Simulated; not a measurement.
# Ca2H2P2, r2SCAN: a self-consistent calculation at fixed positions

Program: an electronic-structure code (development build), plane waves with its own PAW datasets. The cell is a known structure type with other elements put in, then strained and with its atoms displaced. It was generated, and needn't be a real material.

## Input

Lengths are in Å, energies in eV and positions fractional. Keys for the starting density, mixing and convergence are left out.

```yaml
crystal:
  lattice:
    - [3.54494, 0.009544, 0.048539]
    - [0.009544, 3.570622, -0.019057]
    - [0.106605, -0.041854, 7.568005]
  atoms:
    - { symbol: Ca, position: [0.957845, 0.455632, 0.159773] }
    - { symbol: Ca, position: [0.448443, 0.023233, 0.807321] }
    - { symbol: H, position: [0.959918, 0.01658, 0.000914] }
    - { symbol: H, position: [0.468658, 0.495669, 0.984213] }
    - { symbol: P, position: [0.013155, 0.426155, 0.652627] }
    - { symbol: P, position: [0.472606, 0.047149, 0.313297] }
kpoints:
  mp_grid: { grid: [5, 5, 3], shift: [0.0, 0.5, 0.0] }
magnetization:
  spin_polarized: false
scf:
  occupations: { method: fermi_dirac }
  lower_state_search: "off"
hamiltonian:
  pseudopotentials: { kind: paw }
  xc: r2scan
basis:
  ecutwfc: 500
```

## Result

- Free energy: -5192.9952 eV per cell, -865.4992 eV per atom (its zero depends on the PAW datasets)
- Energy extrapolated to zero smearing: -5192.9230 eV per cell
- Valence electrons: 32
- k-points at the start of the run: 38
- Spin: not polarised

Electrons near each atom are the smooth valence density's integral over a sphere (radii in Å: Ca 1.40, H 0.66, P 1.39). The spheres may overlap, only waves up to 11 Å⁻¹ are summed, and the values aren't ionic charges.

| Atom | Electrons |
|---|---|
| Ca 1 | 8.75 |
| Ca 2 | 8.72 |
| H 3 | 0.69 |
| H 4 | 0.68 |
| P 5 | 4.20 |
| P 6 | 4.16 |

Long-wave Fourier components of the smooth valence density, as its integral over the cell times exp(-iG·r), in electrons:

| h k l | d, Å | Re | Im |
|---|---|---|---|
| 0 0 1 | 7.566 | 5.75 | 0.47 |
| 0 0 2 | 3.783 | -8.87 | -2.10 |
| 0 1 0 | 3.570 | 0.32 | -4.66 |
| 1 0 0 | 3.544 | 0.15 | -0.93 |
| 1 0 1 | 3.244 | 3.69 | -6.37 |
| 0 1 -1 | 3.243 | -0.35 | -7.64 |
| 0 1 1 | 3.215 | -1.08 | 6.46 |
| 1 0 -1 | 3.175 | -2.23 | 7.19 |
| 1 0 2 | 2.623 | 4.22 | -8.68 |
| 0 1 -2 | 2.611 | -1.05 | -7.65 |
| 0 1 2 | 2.582 | -3.08 | 10.6 |
| 1 0 -2 | 2.551 | -0.37 | 10.1 |
| 1 1 0 | 2.522 | -9.33 | -3.27 |
| 0 0 3 | 2.522 | -5.65 | -2.02 |

This state isn't known to be the ground state.
